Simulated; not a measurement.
# ScInAg2, PBE: a self-consistent calculation at fixed positions

Program: an electronic-structure code (development build), plane waves with its own PAW datasets. The cell matches entry 1509650 of the Crystallography Open Database, at 1.033 times its volume per atom.

## Input

Lengths are in Å, energies in eV and positions fractional. Keys for the starting density, mixing and convergence are left out.

```yaml
crystal:
  lattice:
    - [0.0, 3.396473, 3.396473]
    - [3.396473, 0.0, 3.396473]
    - [3.396473, 3.396473, 0.0]
  atoms:
    - { symbol: Sc, position: [0.5, 0.5, 0.5] }
    - { symbol: In, position: [0.0, 0.0, 0.0] }
    - { symbol: Ag, position: [0.25, 0.25, 0.25] }
    - { symbol: Ag, position: [0.75, 0.75, 0.75] }
kpoints:
  mp_grid: { grid: [5, 5, 5], shift: [0.0, 0.0, 0.0] }
magnetization:
  spin_polarized: false
scf:
  occupations: { method: fermi_dirac }
  lower_state_search: "off"
hamiltonian:
  pseudopotentials: { kind: paw }
  xc: pbe
basis:
  ecutwfc: 420
```

## Result

- Free energy: -22916.0557 eV per cell, -5729.0139 eV per atom (its zero depends on the PAW datasets)
- Energy extrapolated to zero smearing: -22916.0290 eV per cell
- Valence electrons: 62
- k-points at the start of the run: 10
- Spin: not polarised

Electrons near each atom are the smooth valence density's integral over a sphere (radii in Å: Sc 1.40, In 1.40, Ag 1.40). The spheres may overlap, only waves up to 11 Å⁻¹ are summed, and the values aren't ionic charges.

| Atom | Electrons |
|---|---|
| Sc 1 | 9.47 |
| In 2 | 11.52 |
| Ag 3 | 18.15 |
| Ag 4 | 18.15 |

Long-wave Fourier components of the smooth valence density, as its integral over the cell times exp(-iG·r), in electrons:

| h k l | d, Å | Re | Im |
|---|---|---|---|
| 0 1 0 | 3.922 | 1.59 | 0.00 |
| 1 0 0 | 3.922 | 1.59 | 0.00 |
| 0 0 1 | 3.922 | 1.59 | 0.00 |
| 1 1 1 | 3.922 | 1.59 | 0.00 |
| 0 1 1 | 3.397 | -12.1 | 0.00 |
| 1 0 1 | 3.397 | -12.1 | 0.00 |
| 1 1 0 | 3.397 | -12.1 | 0.00 |
| 1 -1 0 | 2.402 | 31.8 | 0.00 |
| 0 1 -1 | 2.402 | 31.8 | 0.00 |
| 1 0 -1 | 2.402 | 31.8 | 0.00 |
| 1 1 2 | 2.402 | 31.8 | 0.00 |
| 1 2 1 | 2.402 | 31.8 | 0.00 |
| 2 1 1 | 2.402 | 31.8 | 0.00 |
| 0 2 1 | 2.048 | 0.66 | 0.00 |

This state isn't known to be the ground state.
